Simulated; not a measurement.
# FeSi11C12, PBE +U: a self-consistent calculation at fixed positions

Program: an electronic-structure code (development build), plane waves with its own PAW datasets. The cell is a crystal's, with a point defect. It was generated, and needn't be a real material.

## Input

Lengths are in Å, energies in eV and positions fractional. Keys for the starting density, mixing and convergence are left out.

```yaml
crystal:
  lattice:
    - [0.0, 4.41442666, 4.41442666]
    - [4.41442666, 0.0, 4.41442666]
    - [6.62163999, 6.62163999, 0.0]
  atoms:
    - { symbol: Fe, position: [0.0, 0.0, 0.0], spin: 4.0 }
    - { symbol: Si, position: [0.0, 0.0, 0.333333333] }
    - { symbol: Si, position: [0.0, 0.0, 0.666666667] }
    - { symbol: Si, position: [0.0, 0.5, 0.0] }
    - { symbol: Si, position: [0.0, 0.5, 0.333333333] }
    - { symbol: Si, position: [0.0, 0.5, 0.666666667] }
    - { symbol: Si, position: [0.5, 0.0, 0.0] }
    - { symbol: Si, position: [0.5, 0.0, 0.333333333] }
    - { symbol: Si, position: [0.5, 0.0, 0.666666667] }
    - { symbol: Si, position: [0.5, 0.5, 0.0] }
    - { symbol: Si, position: [0.5, 0.5, 0.333333333] }
    - { symbol: Si, position: [0.5, 0.5, 0.666666667] }
    - { symbol: C, position: [0.125963925, 0.125963925, 0.08397595] }
    - { symbol: C, position: [0.125, 0.125, 0.416666667] }
    - { symbol: C, position: [0.125963925, 0.125963925, 0.74807215] }
    - { symbol: C, position: [0.125963925, 0.622108225, 0.08397595] }
    - { symbol: C, position: [0.125, 0.625, 0.416666667] }
    - { symbol: C, position: [0.125, 0.625, 0.75] }
    - { symbol: C, position: [0.622108225, 0.125963925, 0.08397595] }
    - { symbol: C, position: [0.625, 0.125, 0.416666667] }
    - { symbol: C, position: [0.625, 0.125, 0.75] }
    - { symbol: C, position: [0.625, 0.625, 0.083333333] }
    - { symbol: C, position: [0.625, 0.625, 0.416666667] }
    - { symbol: C, position: [0.625, 0.625, 0.75] }
kpoints:
  mp_grid: { grid: [4, 4, 3], shift: [0.5, 0.5, 0.5] }
magnetization:
  spin_polarized: true
scf:
  occupations: { method: fermi_dirac, width: 0.0209 }
hamiltonian:
  pseudopotentials: { kind: paw }
  xc: pbe
  hubbard:
    projectors: all-electron-ortho-atomic
    sites: [{ species: Fe, l: d, u_eff: 3.74 }]
basis:
  ecutwfc: 420
```

## Result

- Free energy: -14484.5723 eV per cell, -603.5238 eV per atom (its zero depends on the PAW datasets)
- Energy extrapolated to zero smearing: -14484.5695 eV per cell
- Valence electrons: 108
- k-points at the start of the run: 16
- Spin: collinear
- Total spin moment of the cell: about 4.0 μB

Electrons near each atom are the smooth valence density's integral over a sphere (radii in Å: Fe 1.40, Si 1.40, C 1.06). The spheres may overlap, only waves up to 11 Å⁻¹ are summed, and the values aren't ionic charges. The spin moments are the program's own, from other spheres that don't overlap.

| Atom | Electrons | Spin moment, μB |
|---|---|---|
| Fe 1 | 16.32 | 3.01 |
| Si 2 | 4.37 | 0.01 |
| Si 3 | 4.37 | 0.01 |
| Si 4 | 4.38 | 0.01 |
| Si 5 | 4.38 | 0.01 |
| Si 6 | 4.38 | 0.01 |
| Si 7 | 4.38 | 0.01 |
| Si 8 | 4.38 | 0.01 |
| Si 9 | 4.38 | 0.01 |
| Si 10 | 4.38 | 0.01 |
| Si 11 | 4.37 | 0.00 |
| Si 12 | 4.37 | 0.00 |
| C 13 | 4.13 | -0.03 |
| C 14 | 4.17 | 0.02 |
| C 15 | 4.15 | 0.06 |
| C 16 | 4.13 | -0.01 |
| C 17 | 4.18 | 0.01 |
| C 18 | 4.18 | 0.00 |
| C 19 | 4.13 | -0.01 |
| C 20 | 4.18 | 0.01 |
| C 21 | 4.18 | 0.00 |
| C 22 | 4.18 | 0.00 |
| C 23 | 4.18 | 0.00 |
| C 24 | 4.18 | 0.00 |

Eigenvalues of the Hubbard occupation matrices (spin up; spin down):

- Fe 1 3d: 0.92 0.93 0.96 0.99 0.99; 0.08 0.08 0.40 0.41 0.44

Long-wave Fourier components of the smooth valence density, as its integral over the cell times exp(-iG·r), in electrons:

| h k l | d, Å | Re | Im |
|---|---|---|---|
| 0 0 1 | 7.646 | 11.7 | -0.01 |
| 1 1 1 | 5.407 | 11.4 | 0.05 |
| 0 1 1 | 5.097 | 11.3 | 0.00 |
| 0 1 0 | 5.097 | 11.3 | -0.08 |
| 1 0 0 | 5.097 | 11.3 | -0.08 |
| 1 0 1 | 5.097 | 11.3 | 0.00 |
| 1 1 0 | 4.414 | 11.0 | -0.01 |
| 1 1 2 | 4.414 | 11.1 | 0.08 |
| 0 0 2 | 3.823 | 10.8 | -0.05 |
| 0 1 2 | 3.709 | 10.7 | 0.01 |
| 1 0 2 | 3.709 | 10.7 | 0.01 |
| 1 0 -1 | 3.709 | 10.8 | -0.03 |
| 0 1 -1 | 3.709 | 10.8 | -0.03 |
| 1 1 3 | 3.122 | 10.4 | -0.01 |

This state isn't known to be the ground state.
